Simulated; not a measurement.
# As2Cs2H4O8, PBE: a self-consistent calculation at fixed positions

Program: an electronic-structure code (development build), plane waves with its own PAW datasets. The cell matches entry 1530078 of the Crystallography Open Database, at 1.029 times its volume per atom.

## Input

Lengths are in Å, energies in eV and positions fractional. Keys for the starting density, mixing and convergence are left out.

```yaml
crystal:
  lattice:
    - [0.0, 5.604421, 3.972511]
    - [0.0, -5.604421, 3.972511]
    - [5.812889, 0.0, -3.972511]
  atoms:
    - { symbol: As, position: [0.0, 0.0, 0.0] }
    - { symbol: As, position: [0.75, 0.25, 0.5] }
    - { symbol: Cs, position: [0.4877, 0.4877, 0.0] }
    - { symbol: Cs, position: [0.2377, 0.7377, 0.5] }
    - { symbol: H, position: [0.0057, 0.6463, 0.9194] }
    - { symbol: H, position: [0.7269, 0.0863, 0.0806] }
    - { symbol: H, position: [0.8363, 0.9769, 0.5806] }
    - { symbol: H, position: [0.3963, 0.2557, 0.4194] }
    - { symbol: O, position: [0.2167, 0.2729, 0.2388] }
    - { symbol: O, position: [0.0341, 0.9779, 0.7612] }
    - { symbol: O, position: [0.7279, 0.2841, 0.2612] }
    - { symbol: O, position: [0.0229, 0.4667, 0.7388] }
    - { symbol: O, position: [0.0244, 0.7852, 0.0554] }
    - { symbol: O, position: [0.7298, 0.969, 0.9446] }
    - { symbol: O, position: [0.719, 0.9798, 0.4446] }
    - { symbol: O, position: [0.5352, 0.2744, 0.5554] }
kpoints:
  mp_grid: { grid: [3, 3, 3], shift: [0.5, 0.5, 0.0] }
magnetization:
  spin_polarized: false
scf:
  occupations: { method: methfessel_paxton, width: 0.0345 }
  lower_state_search: "off"
hamiltonian:
  pseudopotentials: { kind: paw }
  xc: pbe
basis:
  ecutwfc: 420
```

## Result

- Free energy: -25658.5084 eV per cell, -1603.6568 eV per atom (its zero depends on the PAW datasets)
- Energy extrapolated to zero smearing: -25658.5084 eV per cell
- Valence electrons: 100
- k-points at the start of the run: 8
- Spin: not polarised

Electrons near each atom are the smooth valence density's integral over a sphere (radii in Å: As 1.40, Cs 1.40, H 0.66, O 0.95). The spheres may overlap, only waves up to 11 Å⁻¹ are summed, and the values aren't ionic charges.

| Atom | Electrons |
|---|---|
| As 1 | 16.49 |
| As 2 | 16.49 |
| Cs 3 | 6.70 |
| Cs 4 | 6.70 |
| H 5 | 0.90 |
| H 6 | 0.90 |
| H 7 | 0.90 |
| H 8 | 0.90 |
| O 9 | 5.71 |
| O 10 | 5.71 |
| O 11 | 5.71 |
| O 12 | 5.71 |
| O 13 | 5.92 |
| O 14 | 5.92 |
| O 15 | 5.92 |
| O 16 | 5.92 |

Long-wave Fourier components of the smooth valence density, as its integral over the cell times exp(-iG·r), in electrons:

| h k l | d, Å | Re | Im |
|---|---|---|---|
| 0 1 0 | 5.661 | 16.4 | -17.3 |
| 0 1 -1 | 5.661 | 17.3 | 16.4 |
| 1 0 0 | 5.661 | 17.3 | 16.4 |
| 1 0 -1 | 5.661 | 16.4 | -17.3 |
| 1 -1 1 | 4.035 | 33.7 | 0.00 |
| 1 -1 -1 | 4.035 | 33.7 | 0.00 |
| 0 1 1 | 3.326 | 2.31 | 17.3 |
| 0 1 -2 | 3.326 | 17.3 | -2.31 |
| 1 0 1 | 3.326 | 17.3 | -2.31 |
| 1 0 -2 | 3.326 | 2.31 | 17.3 |
| 1 1 0 | 3.280 | 27.7 | 19.4 |
| 1 1 -2 | 3.280 | 27.7 | 19.4 |
| 1 -2 0 | 3.247 | 17.3 | -1.29 |
| 1 -2 1 | 3.247 | 1.29 | 17.3 |

This state isn't known to be the ground state.
